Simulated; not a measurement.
# HgSe, a composed functional: a self-consistent calculation at fixed positions

Program: an electronic-structure code (development build), plane waves with its own PAW datasets. The cell is a crystal's, with a point defect. It was generated, and needn't be a real material.

## Input

Lengths are in Å, energies in eV and positions fractional. Keys for the starting density, mixing and convergence are left out.

```yaml
crystal:
  lattice:
    - [0.003759, 3.083973, 3.018203]
    - [3.074664, -0.030006, 3.051969]
    - [3.054159, 3.097234, -0.009502]
  atoms:
    - { symbol: Hg, position: [0.224531, 0.239737, 0.243021] }
    - { symbol: Se, position: [0.979808, 0.018133, 0.960437] }
kpoints:
  mp_grid: { grid: [3, 3, 3], shift: [0, 0, 0] }
magnetization:
  spin_polarized: false
scf:
  occupations: { method: fermi_dirac, width: 0.0864 }
hamiltonian:
  pseudopotentials: { kind: paw }
  xc:
    exchange: pbe
    correlation: pbe
    exx: [{ coeff: 0.337, omega: 0.79 }, { coeff: 0.129 }]
basis:
  ecutwfc: 420
```

## Result

The hybrid ran on the mesh above. Its free energy and density were then corrected to a 5×5×5 mesh, by adding the change that a PBE run showed between the two meshes.

- Free energy: -19287.4613 eV per cell, -9643.7306 eV per atom (its zero depends on the PAW datasets)
- Valence electrons: 36
- k-points at the start of the run: 14
- Spin: not polarised

Electrons near each atom are the smooth valence density's integral over a sphere (radii in Å: Hg 1.40, Se 1.40). The spheres may overlap, only waves up to 11 Å⁻¹ are summed, and the values aren't ionic charges.

| Atom | Electrons |
|---|---|
| Hg 1 | 18.59 |
| Se 2 | 15.05 |

Long-wave Fourier components of the smooth valence density, as its integral over the cell times exp(-iG·r), in electrons:

| h k l | d, Å | Re | Im |
|---|---|---|---|
| 0 1 0 | 3.576 | 12.9 | -15.5 |
| 0 0 1 | 3.544 | 12.2 | -11.1 |
| 1 1 1 | 3.530 | 7.82 | 16.6 |
| 1 0 0 | 3.524 | 14.1 | -12.3 |
| 1 0 1 | 3.105 | -2.25 | 1.48 |
| 0 1 1 | 3.062 | -1.73 | 0.11 |
| 1 1 0 | 3.039 | -1.35 | -2.68 |
| 0 1 -1 | 2.188 | 16.8 | -2.78 |
| 1 -1 0 | 2.186 | 17.0 | 2.85 |
| 1 1 2 | 2.175 | 15.8 | 6.80 |
| 1 2 1 | 2.166 | 16.6 | 4.12 |
| 2 1 1 | 2.157 | 15.6 | 6.79 |
| 1 0 -1 | 2.149 | 16.9 | 0.02 |
| 1 -1 1 | 1.878 | 7.36 | -3.53 |

This state isn't known to be the ground state.
